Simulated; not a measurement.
# Si2Li2Sn7Ge, a composed functional: a self-consistent calculation at fixed positions

Program: an electronic-structure code (development build), plane waves with its own PAW datasets. The cell is a crystal's, with a point defect. It was generated, and needn't be a real material.

## Input

Lengths are in Å, energies in eV and positions fractional. Keys for the starting density, mixing and convergence are left out.

```yaml
crystal:
  lattice:
    - [0.021997, 6.617038, 0.008754]
    - [6.61818, 0.021997, 0.00825]
    - [3.312987, 3.311983, -5.664518]
  atoms:
    - { symbol: Si, position: [0.234862, 0.249231, 0.480736] }
    - { symbol: Si, position: [0.725539, 0.739449, 0.528433] }
    - { symbol: Li, position: [0.981878, 0.017433, 0.010642] }
    - { symbol: Li, position: [0.491091, 0.459834, 0.019654] }
    - { symbol: Sn, position: [0.778007, 0.506093, 0.26422] }
    - { symbol: Sn, position: [0.520817, 0.049638, 0.236193] }
    - { symbol: Sn, position: [0.982529, 0.191842, 0.266955] }
    - { symbol: Sn, position: [0.180961, 0.726059, 0.270705] }
    - { symbol: Sn, position: [0.80033, 0.280513, 0.762222] }
    - { symbol: Sn, position: [0.014496, 0.814226, 0.710309] }
    - { symbol: Ge, position: [0.493859, 0.961563, 0.69881] }
    - { symbol: Sn, position: [0.259926, 0.528463, 0.730133] }
kpoints:
  mp_grid: { grid: [3, 3, 3], shift: [0.0, 0.0, 0.5] }
magnetization:
  spin_polarized: false
scf:
  occupations: { method: gaussian, width: 0.0201 }
  lower_state_search: "off"
hamiltonian:
  pseudopotentials: { kind: paw }
  xc: { exchange: r2scan, correlation: pbe }
basis:
  ecutwfc: 500
```

## Result

- Free energy: -48252.3948 eV per cell, -4021.0329 eV per atom (its zero depends on the PAW datasets)
- Energy extrapolated to zero smearing: -48252.3947 eV per cell
- Valence electrons: 126
- k-points at the start of the run: 14
- Spin: not polarised

Electrons near each atom are the smooth valence density's integral over a sphere (radii in Å: Si 1.40, Li 1.40, Sn 1.40, Ge 1.40). The spheres may overlap, only waves up to 11 Å⁻¹ are summed, and the values aren't ionic charges.

| Atom | Electrons |
|---|---|
| Si 1 | 3.27 |
| Si 2 | 3.38 |
| Li 3 | 2.90 |
| Li 4 | 2.86 |
| Sn 5 | 12.33 |
| Sn 6 | 12.38 |
| Sn 7 | 12.46 |
| Sn 8 | 12.24 |
| Sn 9 | 12.32 |
| Sn 10 | 12.45 |
| Ge 11 | 12.78 |
| Sn 12 | 12.37 |

Long-wave Fourier components of the smooth valence density, as its integral over the cell times exp(-iG·r), in electrons:

| h k l | d, Å | Re | Im |
|---|---|---|---|
| 0 1 0 | 5.723 | 4.65 | 0.85 |
| 1 0 0 | 5.723 | 9.03 | 1.77 |
| 0 1 1 | 5.710 | -8.92 | -5.89 |
| 1 0 1 | 5.709 | 3.40 | -1.14 |
| 0 0 1 | 5.673 | -10.7 | -0.52 |
| 1 1 1 | 4.695 | -11.4 | 3.95 |
| 1 -1 0 | 4.664 | -30.7 | -0.58 |
| 1 1 0 | 3.623 | 7.02 | 1.69 |
| 1 1 2 | 3.611 | 1.30 | 7.21 |
| 1 -1 -1 | 3.603 | 11.2 | 0.98 |
| 1 -1 1 | 3.603 | -5.34 | -0.42 |
| 0 2 1 | 3.309 | -20.1 | 0.11 |
| 2 0 1 | 3.308 | -6.46 | 0.57 |
| 1 0 -1 | 3.287 | -4.81 | 6.59 |

This state isn't known to be the ground state.
